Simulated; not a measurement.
# SiAu, PBE: a self-consistent calculation at fixed positions

Program: an electronic-structure code (development build), plane waves with its own PAW datasets. The cell is a known structure type with other elements put in, then strained and with its atoms displaced. It was generated, and needn't be a real material.

## Input

Lengths are in Å, energies in eV and positions fractional. Keys for the starting density, mixing and convergence are left out.

```yaml
crystal:
  lattice:
    - [3.210274, 0.0082, -0.007055]
    - [0.0082, 3.220466, 0.037129]
    - [-0.007055, 0.037129, 3.190534]
  atoms:
    - { symbol: Si, position: [0.502128, 0.519582, 0.463765] }
    - { symbol: Au, position: [0.96675, 0.004378, 0.006159] }
kpoints:
  mp_grid: { grid: [6, 6, 6], shift: [0.0, 0.5, 0.5] }
magnetization:
  spin_polarized: false
scf:
  occupations: { method: fermi_dirac }
  lower_state_search: "off"
hamiltonian:
  pseudopotentials: { kind: paw }
  xc: pbe
basis:
  ecutwfc: 420
```

## Result

- Free energy: -13784.4399 eV per cell, -6892.2200 eV per atom (its zero depends on the PAW datasets)
- Energy extrapolated to zero smearing: -13784.4290 eV per cell
- Valence electrons: 23
- k-points at the start of the run: 108
- Spin: not polarised

Electrons near each atom are the smooth valence density's integral over a sphere (radii in Å: Si 1.40, Au 1.40). The spheres may overlap, only waves up to 11 Å⁻¹ are summed, and the values aren't ionic charges.

| Atom | Electrons |
|---|---|
| Si 1 | 3.18 |
| Au 2 | 17.94 |

Long-wave Fourier components of the smooth valence density, as its integral over the cell times exp(-iG·r), in electrons:

| h k l | d, Å | Re | Im |
|---|---|---|---|
| 0 1 0 | 3.220 | 11.2 | -0.18 |
| 1 0 0 | 3.210 | 10.9 | 2.59 |
| 0 0 1 | 3.190 | 11.1 | -0.76 |
| 0 1 1 | 2.293 | 8.93 | -0.56 |
| 1 1 0 | 2.279 | 8.70 | 1.54 |
| 1 0 -1 | 2.268 | 8.50 | 2.07 |
| 1 -1 0 | 2.268 | 8.53 | 2.03 |
| 1 0 1 | 2.258 | 8.59 | 1.48 |
| 0 1 -1 | 2.240 | 8.59 | 0.04 |
| 1 1 1 | 1.866 | 6.18 | 0.89 |
| 1 -1 -1 | 1.865 | 6.01 | 1.67 |
| 1 1 -1 | 1.843 | 5.97 | 1.28 |
| 1 -1 1 | 1.831 | 5.94 | 1.20 |
| 0 2 0 | 1.610 | 4.36 | -0.21 |

This state isn't known to be the ground state.
